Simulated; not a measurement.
# Ga4Re8, r2SCAN with spin-orbit coupling: a self-consistent calculation at fixed positions

Program: an electronic-structure code (development build), plane waves with its own PAW datasets. The cell is a known structure type with other elements put in, at an estimated volume. It was generated, and needn't be a real material.

## Input

Lengths are in Å, energies in eV and positions fractional. Keys for the starting density, mixing and convergence are left out.

```yaml
crystal:
  lattice:
    - [10.016017, 0.0, 0.0]
    - [0.0, 5.526766, 0.0]
    - [0.0, 0.0, 2.931979]
  atoms:
    - { symbol: Ga, position: [0.11, 0.395, 0.25] }
    - { symbol: Ga, position: [0.89, 0.605, 0.75] }
    - { symbol: Ga, position: [0.61, 0.105, 0.75] }
    - { symbol: Ga, position: [0.39, 0.895, 0.25] }
    - { symbol: Re, position: [0.0655, 0.8295, 0.25] }
    - { symbol: Re, position: [0.9345, 0.1705, 0.75] }
    - { symbol: Re, position: [0.5655, 0.6705, 0.75] }
    - { symbol: Re, position: [0.4345, 0.3295, 0.25] }
    - { symbol: Re, position: [0.715, 0.352, 0.25] }
    - { symbol: Re, position: [0.285, 0.648, 0.75] }
    - { symbol: Re, position: [0.215, 0.148, 0.75] }
    - { symbol: Re, position: [0.785, 0.852, 0.25] }
kpoints:
  mp_grid: { grid: [2, 3, 6], shift: [0.0, 0.0, 0.5] }
magnetization:
  noncollinear: true
  spin_orbit: true
scf:
  occupations: { method: fermi_dirac }
hamiltonian:
  pseudopotentials: { kind: paw_fr }
  xc: r2scan
basis:
  ecutwfc: 500
```

## Result

- Free energy: -101995.7361 eV per cell, -8499.6447 eV per atom (its zero depends on the PAW datasets)
- Energy extrapolated to zero smearing: -101995.5994 eV per cell
- Valence electrons: 172
- k-points at the start of the run: 12
- Spin: spinor wavefunctions, with every site's spin moment under 0.01 μB

Electrons near each atom are the smooth valence density's integral over a sphere (radii in Å: Ga 1.40, Re 1.40). The spheres may overlap, only waves up to 11 Å⁻¹ are summed, and the values aren't ionic charges.

| Atom | Electrons |
|---|---|
| Ga 1 | 13.31 |
| Ga 2 | 13.31 |
| Ga 3 | 13.31 |
| Ga 4 | 13.31 |
| Re 5 | 13.99 |
| Re 6 | 13.99 |
| Re 7 | 13.99 |
| Re 8 | 13.99 |
| Re 9 | 14.16 |
| Re 10 | 14.16 |
| Re 11 | 14.16 |
| Re 12 | 14.16 |

Long-wave Fourier components of the smooth valence density, as its integral over the cell times exp(-iG·r), in electrons:

| h k l | d, Å | Re | Im |
|---|---|---|---|
| 2 0 0 | 5.008 | -2.39 | 0.00 |
| 1 1 0 | 4.839 | -0.27 | 0.00 |
| 1 -1 0 | 4.839 | -0.27 | 0.00 |
| 2 1 0 | 3.711 | -12.4 | 0.00 |
| 2 -1 0 | 3.711 | 12.4 | 0.00 |
| 3 1 0 | 2.858 | 7.00 | 0.00 |
| 3 -1 0 | 2.858 | 7.00 | 0.00 |
| 1 0 1 | 2.814 | -4.70 | 0.00 |
| 1 0 -1 | 2.814 | 4.70 | 0.00 |
| 0 2 0 | 2.763 | -16.3 | 0.00 |
| 1 2 0 | 2.664 | 3.87 | 0.00 |
| 1 -2 0 | 2.664 | -3.87 | 0.00 |
| 1 1 1 | 2.508 | 10.5 | 0.00 |
| 1 1 -1 | 2.508 | -10.5 | 0.00 |

This state isn't known to be the ground state.
